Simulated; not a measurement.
# Nb2P2S2, PBE +U: a self-consistent calculation at fixed positions

Program: an electronic-structure code (development build), plane waves with its own PAW datasets. The cell is strained, with displaced atoms. It was generated, and needn't be a real material.

## Input

Lengths are in Å, energies in eV and positions fractional. Keys for the starting density, mixing and convergence are left out.

```yaml
crystal:
  lattice:
    - [0.031048, 0.001783, 4.74648]
    - [3.444352, -0.041859, 0.022591]
    - [1.634331, 5.927024, -2.359703]
  atoms:
    - { symbol: Nb, position: [0.610011, 0.877046, 0.237599], spin: 1, spin_axis: [-0.34771, 0.02655, 0.93723] }
    - { symbol: Nb, position: [0.427092, 0.100534, 0.783866], spin: 1, spin_axis: [-0.51838, 0.8264, -0.21987] }
    - { symbol: P, position: [0.238779, 0.485782, 0.016164] }
    - { symbol: P, position: [0.781666, 0.520864, 0.993692] }
    - { symbol: S, position: [0.182615, 0.760153, 0.411096] }
    - { symbol: S, position: [0.798305, 0.165182, 0.591425] }
kpoints:
  mp_grid: { grid: [4, 5, 3], shift: [0.0, 0.0, 0.5] }
magnetization:
  noncollinear: true
  spin_orbit: false
scf:
  occupations: { method: fermi_dirac }
hamiltonian:
  pseudopotentials: { kind: paw }
  xc: pbe
  hubbard:
    projectors: all-electron-ortho-atomic
    sites: [{ species: Nb, l: d, u: 4.04, j: 0.77 }]
basis:
  ecutwfc: 420
```

## Result

- Free energy: -12416.4286 eV per cell, -2069.4048 eV per atom (its zero depends on the PAW datasets)
- Energy extrapolated to zero smearing: -12416.3966 eV per cell
- Valence electrons: 48
- k-points at the start of the run: 60
- Spin: spinor wavefunctions, with every site's spin moment under 0.01 μB

Electrons near each atom are the smooth valence density's integral over a sphere (radii in Å: Nb 1.40, P 1.39, S 1.32). The spheres may overlap, only waves up to 11 Å⁻¹ are summed, and the values aren't ionic charges.

| Atom | Electrons |
|---|---|
| Nb 1 | 11.48 |
| Nb 2 | 11.50 |
| P 3 | 5.05 |
| P 4 | 5.13 |
| S 5 | 5.37 |
| S 6 | 5.40 |

Eigenvalues of the Hubbard occupation matrices (spin and orbital together):

- Nb 1 4d: 0.34 0.34 0.35 0.35 0.38 0.38 0.44 0.44 0.56 0.56
- Nb 2 4d: 0.34 0.34 0.35 0.35 0.38 0.38 0.46 0.46 0.57 0.57

Long-wave Fourier components of the smooth valence density, as its integral over the cell times exp(-iG·r), in electrons:

| h k l | d, Å | Re | Im |
|---|---|---|---|
| 0 0 1 | 5.947 | 2.57 | -0.38 |
| 1 0 0 | 4.410 | -11.9 | 1.95 |
| 1 0 -1 | 4.407 | -9.41 | 0.68 |
| 0 1 0 | 3.329 | 8.91 | 1.31 |
| 0 1 1 | 3.286 | 8.46 | 0.63 |
| 1 0 1 | 3.044 | 1.20 | -1.26 |
| 1 0 -2 | 3.041 | 5.93 | -0.13 |
| 0 0 2 | 2.974 | -6.91 | 1.48 |
| 1 1 0 | 2.805 | -8.72 | 1.99 |
| 1 -1 -1 | 2.770 | -7.90 | 0.76 |
| 0 1 -1 | 2.632 | -11.3 | -1.56 |
| 0 1 2 | 2.569 | -11.0 | -0.01 |
| 1 1 -1 | 2.556 | -4.09 | -0.97 |
| 1 -1 0 | 2.530 | -6.05 | 1.11 |

This state isn't known to be the ground state.
